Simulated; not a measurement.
# AgMoSe2, r2SCAN: a self-consistent calculation at fixed positions

Program: an electronic-structure code (development build), plane waves with its own PAW datasets. The cell is a known structure type with other elements put in, at an estimated volume. It was generated, and needn't be a real material.

## Input

Lengths are in Å, energies in eV and positions fractional. Keys for the starting density, mixing and convergence are left out.

```yaml
crystal:
  lattice:
    - [1.88969849, 3.27305391, 0.0]
    - [-1.88969849, 3.27305391, 0.0]
    - [-1.88969849, 1.09101426, 7.17817077]
  atoms:
    - { symbol: Ag, position: [0.1518, 0.6964, 0.4554] }
    - { symbol: Mo, position: [0.0, 0.0, 0.0] }
    - { symbol: Se, position: [0.2694, 0.4612, 0.8082] }
    - { symbol: Se, position: [0.7335, 0.533, 0.2005] }
kpoints:
  mp_grid: { grid: [6, 6, 3], shift: [0.0, 0.5, 0.5] }
magnetization:
  spin_polarized: false
scf:
  occupations: { method: fermi_dirac, width: 0.0268 }
  lower_state_search: "off"
hamiltonian:
  pseudopotentials: { kind: paw }
  xc: r2scan
basis:
  ecutwfc: 500
```

## Result

- Free energy: -23528.0693 eV per cell, -5882.0173 eV per atom (its zero depends on the PAW datasets)
- Energy extrapolated to zero smearing: -23528.0618 eV per cell
- Valence electrons: 65
- k-points at the start of the run: 33
- Spin: not polarised

Electrons near each atom are the smooth valence density's integral over a sphere (radii in Å: Ag 1.40, Mo 1.40, Se 1.40). The spheres may overlap, only waves up to 11 Å⁻¹ are summed, and the values aren't ionic charges.

| Atom | Electrons |
|---|---|
| Ag 1 | 17.92 |
| Mo 2 | 12.57 |
| Se 3 | 15.24 |
| Se 4 | 15.22 |

Long-wave Fourier components of the smooth valence density, as its integral over the cell times exp(-iG·r), in electrons:

| h k l | d, Å | Re | Im |
|---|---|---|---|
| 0 0 1 | 7.178 | 5.38 | -5.08 |
| 0 0 2 | 3.589 | 2.14 | 8.52 |
| 0 1 1 | 3.236 | 13.4 | -10.8 |
| 1 0 0 | 3.236 | 13.4 | -10.8 |
| 1 1 0 | 3.236 | 13.4 | 10.8 |
| 0 1 0 | 3.132 | -18.1 | 11.9 |
| 1 0 -1 | 3.132 | -18.1 | 11.9 |
| 1 1 1 | 3.132 | -18.1 | -11.9 |
| 0 1 2 | 2.797 | 16.4 | 6.81 |
| 1 0 1 | 2.797 | 16.4 | 6.81 |
| 1 1 -1 | 2.797 | 16.4 | -6.81 |
| 0 1 -1 | 2.606 | -3.36 | -11.8 |
| 1 0 -2 | 2.606 | -3.35 | -11.8 |
| 1 1 2 | 2.606 | -3.35 | 11.8 |

This state isn't known to be the ground state.
